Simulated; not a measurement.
# Fe2Ti2O6, revPBE: a self-consistent calculation at fixed positions

Program: an electronic-structure code (development build), plane waves with its own PAW datasets. The cell matches entry 9000912 of the Crystallography Open Database, at 1.046 times its volume per atom.

## Input

Lengths are in Å, energies in eV and positions fractional. Keys for the starting density, mixing and convergence are left out.

```yaml
crystal:
  lattice:
    - [2.58209052, 1.49076584, 4.7649835]
    - [-2.58209052, 1.49076584, 4.7649835]
    - [0.0, -2.98154182, 4.7649835]
  atoms:
    - { symbol: Fe, position: [0.3554, 0.3554, 0.3554] }
    - { symbol: Fe, position: [0.6446, 0.6446, 0.6446] }
    - { symbol: Ti, position: [0.14638, 0.14638, 0.14638] }
    - { symbol: Ti, position: [0.85362, 0.85362, 0.85362] }
    - { symbol: O, position: [0.56221, 0.95123, 0.22162] }
    - { symbol: O, position: [0.22162, 0.56221, 0.95123] }
    - { symbol: O, position: [0.95123, 0.22162, 0.56221] }
    - { symbol: O, position: [0.43779, 0.04877, 0.77838] }
    - { symbol: O, position: [0.77838, 0.43779, 0.04877] }
    - { symbol: O, position: [0.04877, 0.77838, 0.43779] }
kpoints:
  mp_grid: { grid: [4, 4, 4], shift: [0.0, 0.0, 0.0] }
magnetization:
  spin_polarized: false
scf:
  occupations: { method: fermi_dirac, width: 0.0637 }
  lower_state_search: "off"
hamiltonian:
  pseudopotentials: { kind: paw }
  xc: revpbe
total_charge: -2
basis:
  ecutwfc: 420
```

## Result

- Free energy: -17366.1924 eV per cell, -1736.6192 eV per atom (its zero depends on the PAW datasets)
- Energy extrapolated to zero smearing: -17366.1194 eV per cell
- Valence electrons: 94
- k-points at the start of the run: 14
- Spin: not polarised

Electrons near each atom are the smooth valence density's integral over a sphere (radii in Å: Fe 1.40, Ti 1.40, O 0.95). The spheres may overlap, only waves up to 11 Å⁻¹ are summed, and the values aren't ionic charges.

| Atom | Electrons |
|---|---|
| Fe 1 | 15.71 |
| Fe 2 | 15.71 |
| Ti 3 | 12.07 |
| Ti 4 | 12.07 |
| O 5 | 5.76 |
| O 6 | 5.76 |
| O 7 | 5.76 |
| O 8 | 5.76 |
| O 9 | 5.76 |
| O 10 | 5.76 |

Long-wave Fourier components of the smooth valence density, as its integral over the cell times exp(-iG·r), in electrons:

| h k l | d, Å | Re | Im |
|---|---|---|---|
| 1 1 1 | 4.765 | 4.56 | 0.00 |
| 1 0 0 | 4.268 | -3.32 | 0.00 |
| 0 0 1 | 4.268 | -3.32 | 0.00 |
| 0 1 0 | 4.268 | -3.32 | 0.00 |
| 1 0 1 | 3.791 | -13.9 | 0.00 |
| 0 1 1 | 3.791 | -13.9 | 0.00 |
| 1 1 0 | 3.791 | -13.9 | 0.00 |
| 2 1 1 | 2.792 | -28.8 | 0.00 |
| 1 1 2 | 2.792 | -28.8 | 0.00 |
| 1 2 1 | 2.792 | -28.8 | 0.00 |
| 1 -1 0 | 2.582 | 22.2 | 0.00 |
| 0 1 -1 | 2.582 | 22.2 | 0.00 |
| 1 0 -1 | 2.582 | 22.2 | 0.00 |
| 2 1 2 | 2.409 | 0.88 | 0.00 |

This state isn't known to be the ground state.
